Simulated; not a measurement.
# Pb2Dy2, RPBE: a self-consistent calculation at fixed positions

Program: an electronic-structure code (development build), plane waves with its own PAW datasets. The cell is a known structure type with other elements put in, at an estimated volume. It was generated, and needn't be a real material.

## Input

Lengths are in Å, energies in eV and positions fractional. Keys for the starting density, mixing and convergence are left out.

```yaml
crystal:
  lattice:
    - [4.5636992, 0.0, 0.0]
    - [0.0, 4.5636992, 0.0]
    - [0.0, 0.0, 5.76743642]
  atoms:
    - { symbol: Pb, position: [0.0, 0.5, 0.2364] }
    - { symbol: Pb, position: [0.5, 0.0, 0.7636] }
    - { symbol: Dy, position: [0.0, 0.0, 0.0], spin: 5, spin_axis: [0.0, 0.0, 1.0] }
    - { symbol: Dy, position: [0.5, 0.5, 0.0], spin: -5, spin_axis: [0.0, 0.0, 1.0] }
kpoints:
  mp_grid: { grid: [4, 4, 3], shift: [0.0, 0.0, 0.0] }
magnetization:
  noncollinear: true
  spin_orbit: false
scf:
  occupations: { method: fermi_dirac }
hamiltonian:
  pseudopotentials: { kind: paw }
  xc: rpbe
basis:
  ecutwfc: 420
```

## Result

- Free energy: -45069.3583 eV per cell, -11267.3396 eV per atom (its zero depends on the PAW datasets)
- Energy extrapolated to zero smearing: -45069.1566 eV per cell
- Valence electrons: 68
- k-points at the start of the run: 12
- Spin: spinor wavefunctions
- Total spin moment of the cell: about (0.0, 0.0, 0.0) μB

Electrons near each atom are the smooth valence density's integral over a sphere (radii in Å: Pb 1.40, Dy 1.40). The spheres may overlap, only waves up to 11 Å⁻¹ are summed, and the values aren't ionic charges. The spin moments are the program's own, under a smooth weight round each atom that overlaps its neighbours', so an atom can show some of a neighbour's spin and they needn't add up to the total.

| Atom | Electrons | Spin moment (x, y, z), μB |
|---|---|---|
| Pb 1 | 12.51 | 0.00, 0.00, 0.00 |
| Pb 2 | 12.51 | 0.00, 0.00, 0.00 |
| Dy 3 | 18.37 | 0.00, 0.00, -4.58 |
| Dy 4 | 18.37 | 0.00, 0.00, 4.58 |

Long-wave Fourier components of the smooth valence density, as its integral over the cell times exp(-iG·r), in electrons:

| h k l | d, Å | Re | Im |
|---|---|---|---|
| 0 0 1 | 5.767 | 36.4 | 0.00 |
| 0 1 1 | 3.579 | 0.00 | 17.6 |
| 0 1 -1 | 3.579 | 0.00 | -17.6 |
| 1 0 1 | 3.579 | 0.00 | -17.6 |
| 1 0 -1 | 3.579 | 0.00 | 17.6 |
| 1 1 0 | 3.227 | 10.3 | 0.00 |
| 1 -1 0 | 3.227 | 10.3 | 0.00 |
| 0 0 2 | 2.884 | 10.7 | 0.00 |
| 1 1 1 | 2.816 | 22.7 | 0.00 |
| 1 1 -1 | 2.816 | 22.7 | 0.00 |
| 1 -1 1 | 2.816 | 22.7 | 0.00 |
| 1 -1 -1 | 2.816 | 22.7 | 0.00 |
| 0 1 2 | 2.438 | 0.00 | 2.19 |
| 0 1 -2 | 2.438 | 0.00 | -2.19 |

A later search on this cell and these settings reached a state 20 meV per atom lower, so the state above isn't the ground state. An open f shell has many self-consistent states, and a run often ends in a higher one.
